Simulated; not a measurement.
# Sn2Co2O6, r2SCAN: a self-consistent calculation at fixed positions

Program: an electronic-structure code (development build), plane waves with its own PAW datasets. The cell is a known structure type with other elements put in, at an estimated volume. It was generated, and needn't be a real material.

## Input

Lengths are in Å, energies in eV and positions fractional. Keys for the starting density, mixing and convergence are left out.

```yaml
crystal:
  lattice:
    - [-3.60642849, 2.62855689, 2.64797222]
    - [0.0, -2.62855689, 2.64797222]
    - [-3.60642849, -2.62855689, -2.64797222]
  atoms:
    - { symbol: Sn, position: [0.01368, 0.02736, 0.98632] }
    - { symbol: Sn, position: [0.51368, 0.02736, 0.48632] }
    - { symbol: Co, position: [0.00285, 0.5057, 0.49715] }
    - { symbol: Co, position: [0.50285, 0.5057, 0.99715] }
    - { symbol: O, position: [0.27435, 0.5487, 0.72565] }
    - { symbol: O, position: [0.77435, 0.5487, 0.22565] }
    - { symbol: O, position: [0.02015, 0.0581, 0.47985] }
    - { symbol: O, position: [0.52015, 0.0581, 0.97985] }
    - { symbol: O, position: [0.27905, 0.5403, 0.22095] }
    - { symbol: O, position: [0.77905, 0.5403, 0.72095] }
kpoints:
  mp_grid: { grid: [4, 5, 4], shift: [0.0, 0.5, 0.0] }
magnetization:
  spin_polarized: true
scf:
  occupations: { method: fermi_dirac }
hamiltonian:
  pseudopotentials: { kind: paw }
  xc: r2scan
basis:
  ecutwfc: 500
```

## Result

- Free energy: -25744.7107 eV per cell, -2574.4711 eV per atom (its zero depends on the PAW datasets)
- Energy extrapolated to zero smearing: -25744.6574 eV per cell
- Valence electrons: 98
- k-points at the start of the run: 27
- Spin: collinear, with every site's spin moment under 0.01 μB

Electrons near each atom are the smooth valence density's integral over a sphere (radii in Å: Sn 1.40, Co 1.39, O 0.95). The spheres may overlap, only waves up to 11 Å⁻¹ are summed, and the values aren't ionic charges.

| Atom | Electrons |
|---|---|
| Sn 1 | 11.93 |
| Sn 2 | 11.93 |
| Co 3 | 19.03 |
| Co 4 | 19.03 |
| O 5 | 5.77 |
| O 6 | 5.77 |
| O 7 | 5.79 |
| O 8 | 5.79 |
| O 9 | 5.79 |
| O 10 | 5.79 |

Long-wave Fourier components of the smooth valence density, as its integral over the cell times exp(-iG·r), in electrons:

| h k l | d, Å | Re | Im |
|---|---|---|---|
| 0 1 0 | 3.731 | -18.5 | -0.34 |
| 1 0 -1 | 3.731 | -18.5 | -0.34 |
| 1 0 1 | 3.606 | -18.2 | 0.00 |
| 1 1 -1 | 2.648 | 30.1 | -1.66 |
| 1 -1 -1 | 2.629 | 29.4 | 0.00 |
| 0 0 2 | 2.593 | 29.4 | -0.10 |
| 1 1 1 | 2.593 | 29.4 | 0.10 |
| 1 -1 1 | 2.593 | 29.4 | -0.10 |
| 2 0 0 | 2.593 | 29.4 | 0.10 |
| 0 1 -2 | 2.134 | 6.81 | -14.0 |
| 2 1 0 | 2.134 | 6.81 | -14.0 |
| 0 1 2 | 2.124 | 10.9 | 0.00 |
| 2 -1 0 | 2.124 | 10.9 | 0.00 |
| 0 2 0 | 1.865 | 40.2 | -13.9 |

This state isn't known to be the ground state.
